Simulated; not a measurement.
# Sc2Si2Au2, PBE: a self-consistent calculation at fixed positions

Program: an electronic-structure code (development build), plane waves with its own PAW datasets. The cell is a known structure type with other elements put in, then strained and with its atoms displaced. It was generated, and needn't be a real material.

## Input

Lengths are in Å, energies in eV and positions fractional. Keys for the starting density, mixing and convergence are left out.

```yaml
crystal:
  lattice:
    - [2.129385, 3.761741, 0.003808]
    - [-2.11784, 3.755076, 0.00386]
    - [-8.3e-05, 0.007035, 6.956949]
  atoms:
    - { symbol: Sc, position: [0.007218, 0.990593, 0.999151] }
    - { symbol: Sc, position: [0.954193, 0.054769, 0.51275] }
    - { symbol: Si, position: [0.362107, 0.358798, 0.278509] }
    - { symbol: Si, position: [0.683114, 0.610722, 0.830962] }
    - { symbol: Au, position: [0.285632, 0.39253, 0.666771] }
    - { symbol: Au, position: [0.645149, 0.693369, 0.220048] }
kpoints:
  mp_grid: { grid: [5, 5, 3], shift: [0.0, 0.0, 0.5] }
magnetization:
  spin_polarized: false
scf:
  occupations: { method: fermi_dirac }
  lower_state_search: "off"
hamiltonian:
  pseudopotentials: { kind: paw }
  xc: pbe
basis:
  ecutwfc: 420
```

## Result

- Free energy: -31845.5584 eV per cell, -5307.5931 eV per atom (its zero depends on the PAW datasets)
- Energy extrapolated to zero smearing: -31845.5393 eV per cell
- Valence electrons: 68
- k-points at the start of the run: 38
- Spin: not polarised

Electrons near each atom are the smooth valence density's integral over a sphere (radii in Å: Sc 1.40, Si 1.40, Au 1.40). The spheres may overlap, only waves up to 11 Å⁻¹ are summed, and the values aren't ionic charges.

| Atom | Electrons |
|---|---|
| Sc 1 | 9.59 |
| Sc 2 | 9.60 |
| Si 3 | 3.54 |
| Si 4 | 3.42 |
| Au 5 | 18.04 |
| Au 6 | 18.11 |

Long-wave Fourier components of the smooth valence density, as the integral over the cell of the density times exp(-iG·r), in electrons:

| h k l | d, Å | Re | Im |
|---|---|---|---|
| 0 0 1 | 6.957 | -4.37 | -1.49 |
| 1 1 0 | 3.758 | 0.80 | 0.39 |
| 1 0 0 | 3.703 | 1.19 | -0.47 |
| 0 1 0 | 3.693 | -3.54 | 1.98 |
| 0 0 2 | 3.478 | -6.95 | -15.3 |
| 1 1 1 | 3.309 | -16.5 | -5.90 |
| 1 1 -1 | 3.304 | 19.3 | -10.4 |
| 1 0 1 | 3.270 | 18.3 | 12.6 |
| 1 0 -1 | 3.267 | -17.9 | 0.46 |
| 0 1 1 | 3.263 | 20.9 | 5.68 |
| 0 1 -1 | 3.260 | -12.6 | 13.1 |
| 1 1 2 | 2.555 | 22.8 | 7.58 |
| 1 1 -2 | 2.550 | 13.0 | -1.77 |
| 1 0 2 | 2.536 | 12.0 | 1.92 |

This state isn't known to be the ground state.
